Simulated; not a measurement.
# O8Se2Pd2, a composed functional: a self-consistent calculation at fixed positions

Program: an electronic-structure code (development build), plane waves with its own PAW datasets. The cell is a known structure type with other elements put in, then strained and with its atoms displaced. It was generated, and needn't be a real material.

## Input

Lengths are in Å, energies in eV and positions fractional. Keys for the starting density, mixing and convergence are left out.

```yaml
crystal:
  lattice:
    - [2.680492, 4.094568, -0.014947]
    - [2.829284, -4.193934, -0.01637]
    - [0.036791, -0.001117, -6.544042]
  atoms:
    - { symbol: O, position: [0.691037, 0.763232, 0.75779] }
    - { symbol: O, position: [0.252419, 0.167935, 0.259054] }
    - { symbol: O, position: [0.777735, 0.740983, 0.25587] }
    - { symbol: O, position: [0.246628, 0.279381, 0.734134] }
    - { symbol: O, position: [0.23567, 0.713263, 0.972026] }
    - { symbol: O, position: [0.722398, 0.261013, 0.464591] }
    - { symbol: O, position: [0.768265, 0.263429, 0.00213] }
    - { symbol: O, position: [0.260204, 0.735809, 0.505663] }
    - { symbol: Se, position: [0.380851, 0.626411, 0.764775] }
    - { symbol: Se, position: [0.639736, 0.368557, 0.2564] }
    - { symbol: Pd, position: [0.974675, 0.98125, 0.003108] }
    - { symbol: Pd, position: [0.993592, 0.008504, 0.491524] }
kpoints:
  mp_grid: { grid: [4, 4, 3], shift: [0.0, 0.5, 0.5] }
magnetization:
  spin_polarized: false
scf:
  occupations: { method: fermi_dirac, width: 0.073 }
  lower_state_search: "off"
hamiltonian:
  pseudopotentials: { kind: paw }
  xc: { exchange: r2scan, correlation: pbe }
basis:
  ecutwfc: 500
```

## Result

- Free energy: -29454.6428 eV per cell, -2454.5536 eV per atom (its zero depends on the PAW datasets)
- Energy extrapolated to zero smearing: -29454.5997 eV per cell
- Valence electrons: 116
- k-points at the start of the run: 24
- Spin: not polarised

Electrons near each atom are the smooth valence density's integral over a sphere (radii in Å: O 0.95, Se 1.40, Pd 1.40). The spheres may overlap, only waves up to 11 Å⁻¹ are summed, and the values aren't ionic charges.

| Atom | Electrons |
|---|---|
| O 1 | 6.33 |
| O 2 | 5.77 |
| O 3 | 5.78 |
| O 4 | 5.85 |
| O 5 | 5.78 |
| O 6 | 5.88 |
| O 7 | 5.56 |
| O 8 | 5.53 |
| Se 9 | 18.77 |
| Se 10 | 17.14 |
| Pd 11 | 17.27 |
| Pd 12 | 17.33 |

Long-wave Fourier components of the smooth valence density, as its integral over the cell times exp(-iG·r), in electrons:

| h k l | d, Å | Re | Im |
|---|---|---|---|
| 0 0 1 | 6.544 | -0.01 | -1.40 |
| 0 1 0 | 4.664 | 10.6 | 1.29 |
| 1 0 0 | 4.512 | 10.0 | 3.37 |
| 1 -1 0 | 4.142 | 25.0 | 1.94 |
| 0 1 1 | 3.815 | -20.1 | -0.14 |
| 0 1 -1 | 3.781 | 17.5 | 7.88 |
| 1 0 1 | 3.731 | 21.0 | -2.66 |
| 1 0 -1 | 3.699 | -18.1 | 5.75 |
| 1 -1 -1 | 3.500 | 28.9 | 1.05 |
| 1 -1 1 | 3.500 | -30.2 | 3.44 |
| 0 0 2 | 3.272 | 2.14 | 7.29 |
| 1 1 0 | 2.753 | 41.1 | 0.80 |
| 0 1 2 | 2.691 | 30.1 | -0.69 |
| 0 1 -2 | 2.667 | 32.2 | 1.42 |

This state isn't known to be the ground state.
